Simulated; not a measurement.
# BrBi2O4I, PBE: a self-consistent calculation at fixed positions

Program: an electronic-structure code (development build), plane waves with its own PAW datasets. The cell is a known structure type with other elements put in, at an estimated volume. It was generated, and needn't be a real material.

## Input

Lengths are in Å, energies in eV and positions fractional. Keys for the starting density, mixing and convergence are left out.

```yaml
crystal:
  lattice:
    - [3.967681, 0.0, 0.0]
    - [0.0, 3.967681, 0.0]
    - [0.0, 0.0, 9.680427]
  atoms:
    - { symbol: Br, position: [0.0, 0.0, 0.0] }
    - { symbol: Bi, position: [0.5, 0.5, 0.7396] }
    - { symbol: Bi, position: [0.5, 0.5, 0.2604] }
    - { symbol: O, position: [0.5, 0.0, 0.856] }
    - { symbol: O, position: [0.0, 0.5, 0.856] }
    - { symbol: O, position: [0.5, 0.0, 0.144] }
    - { symbol: O, position: [0.0, 0.5, 0.144] }
    - { symbol: I, position: [0.0, 0.0, 0.5] }
kpoints:
  mp_grid: { grid: [5, 5, 2], shift: [0.0, 0.0, 0.5] }
magnetization:
  spin_polarized: false
scf:
  occupations: { method: fermi_dirac, width: 0.077 }
  lower_state_search: "off"
hamiltonian:
  pseudopotentials: { kind: paw }
  xc: pbe
basis:
  ecutwfc: 420
```

## Result

- Free energy: -37351.1629 eV per cell, -4668.8954 eV per atom (its zero depends on the PAW datasets)
- Energy extrapolated to zero smearing: -37351.1222 eV per cell
- Valence electrons: 78
- k-points at the start of the run: 6
- Spin: not polarised

Electrons near each atom are the smooth valence density's integral over a sphere (radii in Å: Br 1.40, Bi 1.40, O 0.95, I 1.40). The spheres may overlap, only waves up to 11 Å⁻¹ are summed, and the values aren't ionic charges.

| Atom | Electrons |
|---|---|
| Br 1 | 5.67 |
| Bi 2 | 12.67 |
| Bi 3 | 12.67 |
| O 4 | 5.51 |
| O 5 | 5.51 |
| O 6 | 5.51 |
| O 7 | 5.51 |
| I 8 | 15.12 |

Long-wave Fourier components of the smooth valence density, as its integral over the cell times exp(-iG·r), in electrons:

| h k l | d, Å | Re | Im |
|---|---|---|---|
| 0 0 1 | 9.680 | 2.96 | 0.00 |
| 0 0 2 | 4.840 | -8.84 | 0.00 |
| 0 1 0 | 3.968 | -3.44 | 0.00 |
| 1 0 0 | 3.968 | -3.44 | 0.00 |
| 0 1 1 | 3.671 | -6.87 | 0.00 |
| 0 1 -1 | 3.671 | -6.87 | 0.00 |
| 1 0 1 | 3.671 | -6.87 | 0.00 |
| 1 0 -1 | 3.671 | -6.87 | 0.00 |
| 0 0 3 | 3.227 | -21.3 | 0.00 |
| 0 1 2 | 3.068 | 29.0 | 0.00 |
| 0 1 -2 | 3.068 | 29.0 | 0.00 |
| 1 0 2 | 3.068 | 29.0 | 0.00 |
| 1 0 -2 | 3.068 | 29.0 | 0.00 |
| 1 1 0 | 2.806 | 9.38 | 0.00 |

This state isn't known to be the ground state.
